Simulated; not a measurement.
# AuOK3, a composed functional: a self-consistent calculation at fixed positions

Program: an electronic-structure code (development build), plane waves with its own PAW datasets. The cell is strained, with displaced atoms. It was generated, and needn't be a real material.

## Input

Lengths are in Å, energies in eV and positions fractional. Keys for the starting density, mixing and convergence are left out.

```yaml
crystal:
  lattice:
    - [5.48432, 0.010364, 0.041936]
    - [0.010364, 5.346341, -0.050761]
    - [0.041936, -0.050761, 5.353662]
  atoms:
    - { symbol: Au, position: [0.022832, 0.9923, 0.017353] }
    - { symbol: O, position: [0.49603, 0.520232, 0.51018] }
    - { symbol: K, position: [0.469065, 0.543149, 0.969825] }
    - { symbol: K, position: [0.013728, 0.551252, 0.538381] }
    - { symbol: K, position: [0.530649, 0.984928, 0.482763] }
kpoints:
  mp_grid: { grid: [2, 2, 2], shift: [0, 0, 0] }
magnetization:
  spin_polarized: false
scf:
  occupations: { method: fermi_dirac }
hamiltonian:
  pseudopotentials: { kind: paw }
  xc: { preset: r2scan0, exx: 0.077 }
basis:
  ecutwfc: 500
```

## Result

The hybrid ran on the mesh above. Its free energy and density were then corrected to a 4×4×4 mesh, by adding the change that an r2SCAN run showed between the two meshes.

- Free energy: -18359.5165 eV per cell, -3671.9033 eV per atom (its zero depends on the PAW datasets)
- Valence electrons: 52
- k-points at the start of the run: 8
- Spin: not polarised

Electrons near each atom are the smooth valence density's integral over a sphere (radii in Å: Au 1.40, O 0.95, K 1.40). The spheres may overlap, only waves up to 11 Å⁻¹ are summed, and the values aren't ionic charges.

| Atom | Electrons |
|---|---|
| Au 1 | 17.79 |
| O 2 | 5.56 |
| K 3 | 7.88 |
| K 4 | 7.85 |
| K 5 | 7.87 |

Long-wave Fourier components of the smooth valence density, as the integral over the cell of the density times exp(-iG·r), in electrons:

| h k l | d, Å | Re | Im |
|---|---|---|---|
| 1 0 0 | 5.484 | 3.26 | -3.15 |
| 0 0 1 | 5.353 | 3.20 | 0.85 |
| 0 1 0 | 5.346 | 3.77 | 6.41 |
| 1 0 1 | 3.860 | 13.9 | -4.59 |
| 1 1 0 | 3.836 | 14.0 | 0.68 |
| 1 -1 0 | 3.820 | 12.9 | 1.10 |
| 0 1 -1 | 3.819 | 13.9 | 4.18 |
| 1 0 -1 | 3.801 | 13.2 | -2.81 |
| 0 1 1 | 3.747 | 12.4 | -5.71 |
| 1 -1 1 | 3.146 | 21.7 | -1.82 |
| 1 1 -1 | 3.122 | 22.8 | -2.96 |
| 1 1 1 | 3.114 | 21.9 | -4.21 |
| 1 -1 -1 | 3.074 | 21.8 | -0.20 |
| 2 0 0 | 2.742 | 27.8 | -3.61 |

This state isn't known to be the ground state.
